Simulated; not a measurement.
# Rb2InNaF6, r2SCAN: a self-consistent calculation at fixed positions

Program: an electronic-structure code (development build), plane waves with its own PAW datasets. The cell is a known structure type with other elements put in, then strained and with its atoms displaced. It was generated, and needn't be a real material.

## Input

Lengths are in Å, energies in eV and positions fractional. Keys for the starting density, mixing and convergence are left out.

```yaml
crystal:
  lattice:
    - [0.048742, 4.422941, 4.49092]
    - [4.346855, -0.022708, 4.56237]
    - [4.396395, 4.543931, -0.072248]
  atoms:
    - { symbol: Rb, position: [0.234164, 0.261955, 0.220664] }
    - { symbol: Rb, position: [0.731384, 0.768666, 0.738834] }
    - { symbol: In, position: [0.997659, 0.020117, 0.002482] }
    - { symbol: Na, position: [0.463956, 0.487769, 0.52511] }
    - { symbol: F, position: [0.762961, 0.192553, 0.280807] }
    - { symbol: F, position: [0.24062, 0.769931, 0.221132] }
    - { symbol: F, position: [0.18281, 0.754617, 0.81634] }
    - { symbol: F, position: [0.779402, 0.216442, 0.761517] }
    - { symbol: F, position: [0.225155, 0.232467, 0.821713] }
    - { symbol: F, position: [0.769755, 0.779402, 0.214182] }
kpoints:
  mp_grid: { grid: [4, 4, 4], shift: [0.0, 0.0, 0.5] }
magnetization:
  spin_polarized: false
scf:
  occupations: { method: fermi_dirac }
  lower_state_search: "off"
hamiltonian:
  pseudopotentials: { kind: paw }
  xc: r2scan
basis:
  ecutwfc: 500
```

## Result

- Free energy: -18526.8589 eV per cell, -1852.6859 eV per atom (its zero depends on the PAW datasets)
- Energy extrapolated to zero smearing: -18526.8589 eV per cell
- Valence electrons: 82
- k-points at the start of the run: 32
- Spin: not polarised

Electrons near each atom are the smooth valence density's integral over a sphere (radii in Å: Rb 1.40, In 1.40, Na 1.40, F 0.96). The spheres may overlap, only waves up to 11 Å⁻¹ are summed, and the values aren't ionic charges.

| Atom | Electrons |
|---|---|
| Rb 1 | 7.46 |
| Rb 2 | 7.44 |
| In 3 | 11.86 |
| Na 4 | 8.25 |
| F 5 | 6.76 |
| F 6 | 6.74 |
| F 7 | 6.76 |
| F 8 | 6.73 |
| F 9 | 6.76 |
| F 10 | 6.72 |

Long-wave Fourier components of the smooth valence density, as the integral over the cell of the density times exp(-iG·r), in electrons:

| h k l | d, Å | Re | Im |
|---|---|---|---|
| 0 0 1 | 5.248 | 10.8 | 0.23 |
| 0 1 0 | 5.169 | 9.32 | -1.37 |
| 1 1 1 | 5.141 | 2.58 | -2.30 |
| 1 0 0 | 5.064 | 9.11 | -1.08 |
| 1 1 0 | 4.561 | 17.3 | 5.33 |
| 1 0 1 | 4.492 | 18.0 | -5.17 |
| 0 1 1 | 4.346 | 18.1 | -1.24 |
| 0 1 -1 | 3.252 | 12.5 | 3.30 |
| 1 1 2 | 3.159 | 11.3 | 0.60 |
| 2 1 1 | 3.151 | 11.1 | 7.68 |
| 1 2 1 | 3.147 | 12.3 | 0.58 |
| 1 0 -1 | 3.146 | 14.7 | -4.93 |
| 1 -1 0 | 3.090 | 13.1 | 5.56 |
| 1 1 -1 | 2.764 | -2.07 | -3.18 |

This state isn't known to be the ground state.
